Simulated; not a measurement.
# InAg2Ho, a composed functional: a self-consistent calculation at fixed positions

Program: an electronic-structure code (development build), plane waves with its own PAW datasets. The cell is a known structure type with other elements put in, then strained and with its atoms displaced. It was generated, and needn't be a real material.

## Input

Lengths are in Å, energies in eV and positions fractional. Keys for the starting density, mixing and convergence are left out.

```yaml
crystal:
  lattice:
    - [0.004619, 3.507622, 3.507406]
    - [3.502186, 0.00622, 3.505805]
    - [3.502846, 3.50668, 0.00556]
  atoms:
    - { symbol: In, position: [0.959713, 0.986092, 0.04203] }
    - { symbol: Ag, position: [0.243777, 0.261711, 0.227677] }
    - { symbol: Ag, position: [0.745727, 0.70426, 0.753355] }
    - { symbol: Ho, position: [0.485177, 0.51005, 0.45179] }
kpoints:
  mp_grid: { grid: [5, 5, 5], shift: [0.0, 0.5, 0.5] }
magnetization:
  spin_polarized: false
scf:
  occupations: { method: methfessel_paxton, width: 0.0127 }
  lower_state_search: "off"
hamiltonian:
  pseudopotentials: { kind: paw }
  xc:
    exchange: { pbe: { weight: 1.0, kappa: 1.108, mu: 0.1539 } }
    correlation: pbesol
basis:
  ecutwfc: 420
```

## Result

- Free energy: -31903.4531 eV per cell, -7975.8633 eV per atom (its zero depends on the PAW datasets)
- Energy extrapolated to zero smearing: -31903.4529 eV per cell
- Valence electrons: 72
- k-points at the start of the run: 63
- Spin: not polarised

Electrons near each atom are the smooth valence density's integral over a sphere (radii in Å: In 1.40, Ag 1.40, Ho 1.40). The spheres may overlap, only waves up to 11 Å⁻¹ are summed, and the values aren't ionic charges.

| Atom | Electrons |
|---|---|
| In 1 | 11.49 |
| Ag 2 | 18.11 |
| Ag 3 | 18.12 |
| Ho 4 | 19.00 |

Long-wave Fourier components of the smooth valence density, as its integral over the cell times exp(-iG·r), in electrons:

| h k l | d, Å | Re | Im |
|---|---|---|---|
| 1 1 1 | 4.051 | -3.05 | -3.99 |
| 1 0 0 | 4.044 | -6.71 | 0.86 |
| 0 0 1 | 4.042 | -3.83 | -7.12 |
| 0 1 0 | 4.041 | -12.0 | 1.27 |
| 1 0 1 | 3.504 | -5.38 | 3.12 |
| 1 1 0 | 3.504 | -4.24 | -0.54 |
| 0 1 1 | 3.500 | -4.48 | -2.55 |
| 2 1 1 | 2.480 | 37.3 | 11.8 |
| 1 1 2 | 2.478 | 36.2 | 11.3 |
| 1 2 1 | 2.478 | 37.1 | 10.4 |
| 0 1 -1 | 2.475 | 37.4 | -1.09 |
| 1 0 -1 | 2.475 | 38.1 | 0.05 |
| 1 -1 0 | 2.474 | 38.6 | 1.29 |
| 2 1 2 | 2.115 | -2.52 | -6.43 |

This state isn't known to be the ground state.
